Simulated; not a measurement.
# Br2O2Gd2, a composed functional: a self-consistent calculation at fixed positions

Program: an electronic-structure code (development build), plane waves with its own PAW datasets. The cell is a known structure type with other elements put in, at an estimated volume. It was generated, and needn't be a real material.

## Input

Lengths are in Å, energies in eV and positions fractional. Keys for the starting density, mixing and convergence are left out.

```yaml
crystal:
  lattice:
    - [3.734902, 0.0, 0.0]
    - [0.0, 4.159675, 0.0]
    - [0.0, 0.0, 9.151852]
  atoms:
    - { symbol: Br, position: [0.25, 0.25, 0.16758] }
    - { symbol: Br, position: [0.75, 0.75, 0.83242] }
    - { symbol: O, position: [0.75, 0.75, 0.4679] }
    - { symbol: O, position: [0.25, 0.25, 0.5321] }
    - { symbol: Gd, position: [0.75, 0.25, 0.39341] }
    - { symbol: Gd, position: [0.25, 0.75, 0.60659] }
kpoints:
  mp_grid: { grid: [5, 4, 2], shift: [0.5, 0.5, 0.5] }
magnetization:
  spin_polarized: false
scf:
  occupations: { method: fermi_dirac }
  lower_state_search: "off"
hamiltonian:
  pseudopotentials: { kind: paw }
  xc: { exchange: { pbe: 0.5, rpbe: 0.5 }, correlation: lda }
basis:
  ecutwfc: 420
```

## Result

- Free energy: -25624.4879 eV per cell, -4270.7480 eV per atom (its zero depends on the PAW datasets)
- Energy extrapolated to zero smearing: -25624.1394 eV per cell
- Valence electrons: 62
- k-points at the start of the run: 6
- Spin: not polarised

Electrons near each atom are the smooth valence density's integral over a sphere (radii in Å: Br 1.40, O 0.95, Gd 1.40). The spheres may overlap, only waves up to 11 Å⁻¹ are summed, and the values aren't ionic charges.

| Atom | Electrons |
|---|---|
| Br 1 | 6.16 |
| Br 2 | 6.16 |
| O 3 | 5.80 |
| O 4 | 5.80 |
| Gd 5 | 16.09 |
| Gd 6 | 16.09 |

Long-wave Fourier components of the smooth valence density, as the integral over the cell of the density times exp(-iG·r), in electrons:

| h k l | d, Å | Re | Im |
|---|---|---|---|
| 0 0 1 | 9.152 | -31.2 | 0.00 |
| 0 0 2 | 4.576 | 11.3 | 0.00 |
| 0 1 1 | 3.787 | -20.5 | 0.00 |
| 0 1 -1 | 3.787 | 20.5 | 0.00 |
| 1 0 1 | 3.458 | 10.1 | 0.00 |
| 1 0 -1 | 3.458 | -10.1 | 0.00 |
| 0 1 2 | 3.078 | 12.3 | 0.00 |
| 0 1 -2 | 3.078 | -12.3 | 0.00 |
| 0 0 3 | 3.051 | -4.60 | 0.00 |
| 1 0 2 | 2.893 | -28.1 | 0.00 |
| 1 0 -2 | 2.893 | 28.1 | 0.00 |
| 1 1 0 | 2.779 | 6.04 | 0.00 |
| 1 -1 0 | 2.779 | -6.04 | 0.00 |
| 1 1 1 | 2.659 | -8.70 | 0.00 |

A later search on this cell and these settings reached a state 3.2 meV per atom lower, so the state above isn't the ground state. Spin polarisation was switched off, and a magnetic state may lie much lower.
